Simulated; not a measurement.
# Ga4S6, PBE: a self-consistent calculation at fixed positions

Program: an electronic-structure code (development build), plane waves with its own PAW datasets. The cell matches entry 8101056 of the Crystallography Open Database, at 0.990 times its volume per atom.

## Input

Lengths are in Å, energies in eV and positions fractional. Keys for the starting density, mixing and convergence are left out.

```yaml
crystal:
  lattice:
    - [0.0, 6.373338, 0.0]
    - [5.534689, -3.186669, 0.0]
    - [3.621611, 0.0, -5.987071]
  atoms:
    - { symbol: Ga, position: [0.44447, 0.08426, 0.87488] }
    - { symbol: Ga, position: [0.63979, 0.08426, 0.37488] }
    - { symbol: Ga, position: [0.13232, 0.40052, 0.88441] }
    - { symbol: Ga, position: [0.2682, 0.40052, 0.38441] }
    - { symbol: S, position: [0.0811, 0.99, 0.0162] }
    - { symbol: S, position: [0.9089, 0.99, 0.5162] }
    - { symbol: S, position: [0.2453, 0.6756, 0.5001] }
    - { symbol: S, position: [0.4303, 0.6756, 0.0001] }
    - { symbol: S, position: [0.7581, 0.3482, 0.9916] }
    - { symbol: S, position: [0.5901, 0.3482, 0.4916] }
kpoints:
  mp_grid: { grid: [4, 4, 3], shift: [0.0, 0.0, 0.0] }
magnetization:
  spin_polarized: false
scf:
  occupations: { method: fermi_dirac }
  lower_state_search: "off"
hamiltonian:
  pseudopotentials: { kind: paw }
  xc: pbe
basis:
  ecutwfc: 420
```

## Result

- Free energy: -20550.9628 eV per cell, -2055.0963 eV per atom (its zero depends on the PAW datasets)
- Energy extrapolated to zero smearing: -20550.9628 eV per cell
- Valence electrons: 88
- k-points at the start of the run: 17
- Spin: not polarised

Electrons near each atom are the smooth valence density's integral over a sphere (radii in Å: Ga 1.40, S 1.32). The spheres may overlap, only waves up to 11 Å⁻¹ are summed, and the values aren't ionic charges.

| Atom | Electrons |
|---|---|
| Ga 1 | 12.38 |
| Ga 2 | 12.38 |
| Ga 3 | 12.37 |
| Ga 4 | 12.37 |
| S 5 | 5.44 |
| S 6 | 5.44 |
| S 7 | 5.43 |
| S 8 | 5.43 |
| S 9 | 5.41 |
| S 10 | 5.41 |

Long-wave Fourier components of the smooth valence density, as its integral over the cell times exp(-iG·r), in electrons:

| h k l | d, Å | Re | Im |
|---|---|---|---|
| 1 0 0 | 5.288 | -11.0 | -13.8 |
| 1 -1 0 | 5.288 | -11.0 | 13.8 |
| 0 1 0 | 4.736 | 1.08 | -22.4 |
| 1 0 1 | 4.693 | 10.1 | -2.93 |
| 1 -1 -1 | 4.693 | -10.1 | -2.93 |
| 1 0 -1 | 3.494 | -1.95 | -8.89 |
| 1 -1 1 | 3.494 | 1.95 | -8.89 |
| 0 1 2 | 3.468 | 19.3 | -0.96 |
| 1 1 1 | 3.193 | 0.03 | -27.7 |
| 1 -2 -1 | 3.193 | -0.03 | -27.7 |
| 2 -1 0 | 3.187 | 26.5 | 0.00 |
| 1 0 2 | 3.004 | 11.8 | -11.7 |
| 1 -1 -2 | 3.004 | 11.8 | 11.7 |
| 0 0 2 | 2.994 | 17.9 | 35.5 |

This state isn't known to be the ground state.
